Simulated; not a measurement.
# YCl6LiK2, a composed functional: a self-consistent calculation at fixed positions

Program: an electronic-structure code (development build), plane waves with its own PAW datasets. The cell is a known structure type with other elements put in, at an estimated volume, with no exact symmetry. It was generated, and needn't be a real material.

## Input

Lengths are in Å, energies in eV and positions fractional. Keys for the starting density, mixing and convergence are left out.

```yaml
crystal:
  lattice:
    - [0.00330053, 4.98126805, 4.93862643]
    - [5.02336536, -0.00667033, 4.9485963]
    - [5.0397809, 5.00765346, -0.02308587]
  atoms:
    - { symbol: "Y", position: [4.1e-05, 0.999101, 0.99975] }
    - { symbol: Cl, position: [0.742034, 0.245599, 0.260357] }
    - { symbol: Cl, position: [0.246777, 0.745374, 0.257081] }
    - { symbol: Cl, position: [0.250925, 0.749749, 0.750781] }
    - { symbol: Cl, position: [0.754001, 0.246382, 0.751742] }
    - { symbol: Cl, position: [0.254774, 0.248011, 0.749274] }
    - { symbol: Cl, position: [0.747212, 0.749088, 0.253445] }
    - { symbol: Li, position: [0.498128, 0.497226, 0.49887] }
    - { symbol: K, position: [0.25135, 0.246955, 0.248858] }
    - { symbol: K, position: [0.74323, 0.759278, 0.747316] }
kpoints:
  mp_grid: { grid: [3, 3, 3], shift: [0.0, 0.5, 0.5] }
magnetization:
  spin_polarized: false
scf:
  occupations: { method: fermi_dirac }
  lower_state_search: "off"
hamiltonian:
  pseudopotentials: { kind: paw }
  xc:
    exchange: { pbe: { weight: 1.0, kappa: 0.646, mu: 0.1811 } }
    correlation: pbe
basis:
  ecutwfc: 420
```

## Result

- Free energy: -13519.9040 eV per cell, -1351.9904 eV per atom (its zero depends on the PAW datasets)
- Energy extrapolated to zero smearing: -13519.9040 eV per cell
- Valence electrons: 74
- k-points at the start of the run: 14
- Spin: not polarised

Electrons near each atom are the smooth valence density's integral over a sphere (radii in Å: Y 1.40, Cl 1.28, Li 1.40, K 1.40). The spheres may overlap, only waves up to 11 Å⁻¹ are summed, and the values aren't ionic charges.

| Atom | Electrons |
|---|---|
| Y 1 | 9.12 |
| Cl 2 | 6.27 |
| Cl 3 | 6.28 |
| Cl 4 | 6.27 |
| Cl 5 | 6.28 |
| Cl 6 | 6.28 |
| Cl 7 | 6.28 |
| Li 8 | 2.80 |
| K 9 | 7.78 |
| K 10 | 7.78 |

Long-wave Fourier components of the smooth valence density, as its integral over the cell times exp(-iG·r), in electrons:

| h k l | d, Å | Re | Im |
|---|---|---|---|
| 0 0 1 | 5.792 | 5.34 | 0.00 |
| 0 1 0 | 5.767 | 6.84 | 0.00 |
| 1 1 1 | 5.756 | 6.14 | -0.04 |
| 1 0 0 | 5.751 | 5.39 | -0.04 |
| 0 1 1 | 5.030 | 7.53 | 0.44 |
| 1 0 1 | 4.998 | 7.51 | -0.32 |
| 1 1 0 | 4.955 | 7.43 | 0.79 |
| 1 1 2 | 3.552 | 10.9 | 0.85 |
| 1 -1 0 | 3.538 | 10.9 | 0.42 |
| 1 0 -1 | 3.534 | 10.9 | -0.25 |
| 0 1 -1 | 3.530 | 10.9 | -0.52 |
| 1 2 1 | 3.525 | 10.9 | 0.09 |
| 2 1 1 | 3.507 | 10.9 | 0.81 |
| 0 1 2 | 3.034 | 3.10 | -0.02 |

This state isn't known to be the ground state.
